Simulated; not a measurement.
# Pb3Lu, PBE: a self-consistent calculation at fixed positions

Program: an electronic-structure code (development build), plane waves with its own PAW datasets. The cell is a known structure type with other elements put in, then strained and with its atoms displaced. It was generated, and needn't be a real material.

## Input

Lengths are in Å, energies in eV and positions fractional. Keys for the starting density, mixing and convergence are left out.

```yaml
crystal:
  lattice:
    - [4.895661, -0.017374, -0.001714]
    - [-0.017374, 4.811796, -0.049524]
    - [-0.001714, -0.049524, 4.804987]
  atoms:
    - { symbol: Pb, position: [0.964666, 0.568269, 0.464875] }
    - { symbol: Pb, position: [0.527196, 0.002317, 0.484849] }
    - { symbol: Pb, position: [0.545951, 0.492132, 0.94683] }
    - { symbol: Lu, position: [0.931651, 0.976226, 0.95486] }
kpoints:
  mp_grid: { grid: [4, 4, 4], shift: [0.0, 0.5, 0.5] }
magnetization:
  spin_polarized: false
scf:
  occupations: { method: fermi_dirac }
  lower_state_search: "off"
hamiltonian:
  pseudopotentials: { kind: paw }
  xc: pbe
basis:
  ecutwfc: 420
```

## Result

- Free energy: -50451.3241 eV per cell, -12612.8310 eV per atom (its zero depends on the PAW datasets)
- Energy extrapolated to zero smearing: -50451.2779 eV per cell
- Valence electrons: 67
- k-points at the start of the run: 32
- Spin: not polarised

Electrons near each atom are the smooth valence density's integral over a sphere (radii in Å: Pb 1.40, Lu 1.40). The spheres may overlap, only waves up to 11 Å⁻¹ are summed, and the values aren't ionic charges.

| Atom | Electrons |
|---|---|
| Pb 1 | 12.13 |
| Pb 2 | 12.12 |
| Pb 3 | 12.12 |
| Lu 4 | 22.86 |

Long-wave Fourier components of the smooth valence density, as its integral over the cell times exp(-iG·r), in electrons:

| h k l | d, Å | Re | Im |
|---|---|---|---|
| 1 0 0 | 4.896 | 8.76 | 16.1 |
| 0 1 0 | 4.811 | 11.1 | 6.91 |
| 0 0 1 | 4.804 | 9.20 | 6.03 |
| 1 -1 0 | 3.444 | 10.5 | -1.55 |
| 0 1 -1 | 3.435 | 8.34 | -4.25 |
| 1 0 -1 | 3.430 | 10.9 | 5.46 |
| 1 0 1 | 3.428 | 6.07 | 7.43 |
| 1 1 0 | 3.419 | 6.86 | 11.5 |
| 0 1 1 | 3.365 | 8.53 | 2.16 |
| 1 -1 1 | 2.818 | 32.3 | 13.7 |
| 1 1 -1 | 2.806 | 34.6 | -3.72 |
| 1 -1 -1 | 2.780 | 34.6 | -3.16 |
| 1 1 1 | 2.766 | 30.9 | 12.5 |
| 2 0 0 | 2.448 | 25.4 | 8.80 |

This state isn't known to be the ground state.
